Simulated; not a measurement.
# O10Cu2Ag2Ba4, PBE: a self-consistent calculation at fixed positions

Program: an electronic-structure code (development build), plane waves with its own PAW datasets. The cell is a slab in vacuum. It was generated, and needn't be a real material.

## Input

Lengths are in Å, energies in eV and positions fractional. Keys for the starting density, mixing and convergence are left out.

```yaml
crystal:
  lattice:
    - [5.3548, 0.0, 0.0]
    - [2.252851, -9.746778, 0.0]
    - [0.0, 0.0, 21.53064372]
  atoms:
    - { symbol: O, position: [0.89132, 0.073324, 0.48091155], spin: 0.0 }
    - { symbol: O, position: [0.326085, 0.152546, 0.5943144], spin: 0.0 }
    - { symbol: Cu, position: [0.174411, 0.513298, 0.4109911], spin: 1.0 }
    - { symbol: Cu, position: [0.619626, 0.608759, 0.53401645], spin: 1.0 }
    - { symbol: O, position: [0.382996, 0.572615, 0.4790415], spin: 0.0 }
    - { symbol: O, position: [0.853558, 0.648826, 0.5936312], spin: 0.0 }
    - { symbol: O, position: [0.861199, 0.576502, 0.47269629], spin: 0.0 }
    - { symbol: O, position: [0.389884, 0.623628, 0.59858667], spin: 0.0 }
    - { symbol: Ag, position: [0.422334, 0.103295, 0.48704674], spin: 0.0 }
    - { symbol: Ag, position: [0.864628, 0.146936, 0.60521385], spin: 0.0 }
    - { symbol: O, position: [0.269426, 0.348374, 0.43917604], spin: 0.0 }
    - { symbol: O, position: [0.714099, 0.445333, 0.56244576], spin: 0.0 }
    - { symbol: O, position: [0.084244, 0.723582, 0.39953161], spin: 0.0 }
    - { symbol: O, position: [0.488897, 0.817068, 0.50290036], spin: 0.0 }
    - { symbol: Ba, position: [0.743018, 0.346188, 0.4449975], spin: 0.0 }
    - { symbol: Ba, position: [0.21862, 0.437076, 0.57494625], spin: 0.0 }
    - { symbol: Ba, position: [0.56572, 0.705427, 0.39478615], spin: 0.0 }
    - { symbol: Ba, position: [0.038025, 0.796671, 0.50538426], spin: 0.0 }
kpoints:
  mp_grid: { grid: [4, 2, 1], shift: [0.5, 0.0, 0.0] }
magnetization:
  spin_polarized: true
scf:
  occupations: { method: fermi_dirac, width: 0.0244 }
hamiltonian:
  pseudopotentials: { kind: paw }
  xc: pbe
efield:
  axis: 3
  dipole_correction: true
  amplitude: -0.193
basis:
  ecutwfc: 420
```

## Result

- Free energy: -57893.3839 eV per cell, -3216.2991 eV per atom (its zero depends on the PAW datasets)
- Energy extrapolated to zero smearing: -57893.3707 eV per cell
- Valence electrons: 176
- k-points at the start of the run: 4
- Spin: collinear
- Total spin moment of the cell: about 4.0 μB

Electrons near each atom are the smooth valence density's integral over a sphere (radii in Å: O 0.95, Cu 1.40, Ag 1.40, Ba 1.40). The spheres may overlap, only waves up to 11 Å⁻¹ are summed, and the values aren't ionic charges. The spin moments are the program's own, from other spheres that don't overlap.

| Atom | Electrons | Spin moment, μB |
|---|---|---|
| O 1 | 5.37 | 0.47 |
| O 2 | 5.33 | 0.61 |
| Cu 3 | 19.23 | 0.17 |
| Cu 4 | 20.56 | -0.01 |
| O 5 | 5.67 | 0.07 |
| O 6 | 5.42 | 0.66 |
| O 7 | 5.67 | 0.05 |
| O 8 | 5.47 | 0.60 |
| Ag 9 | 17.75 | 0.13 |
| Ag 10 | 17.69 | 0.03 |
| O 11 | 5.63 | 0.14 |
| O 12 | 5.60 | 0.26 |
| O 13 | 5.56 | 0.16 |
| O 14 | 5.49 | 0.24 |
| Ba 15 | 7.46 | 0.00 |
| Ba 16 | 7.48 | 0.03 |
| Ba 17 | 7.49 | 0.00 |
| Ba 18 | 7.49 | 0.03 |

Long-wave Fourier components of the smooth valence density, as its integral over the cell times exp(-iG·r), in electrons:

| h k l | d, Å | Re | Im |
|---|---|---|---|
| 0 0 1 | 21.531 | -158 | 3.92 |
| 0 0 2 | 10.765 | 111 | -5.53 |
| 0 1 0 | 9.747 | -37.2 | 5.31 |
| 0 1 1 | 8.879 | 43.2 | 4.62 |
| 0 1 -1 | 8.879 | 22.1 | -15.3 |
| 0 1 2 | 7.225 | -34.8 | -9.20 |
| 0 1 -2 | 7.225 | -6.27 | 20.6 |
| 0 0 3 | 7.177 | -53.0 | 3.59 |
| 0 1 3 | 5.779 | 12.5 | 5.59 |
| 0 1 -3 | 5.779 | -4.12 | -18.6 |
| 0 0 4 | 5.383 | 4.74 | 1.40 |
| 1 0 0 | 5.217 | -9.05 | -1.35 |
| 1 1 0 | 5.103 | -0.73 | 0.31 |
| 1 0 1 | 5.071 | -3.48 | 0.30 |

This state isn't known to be the ground state.
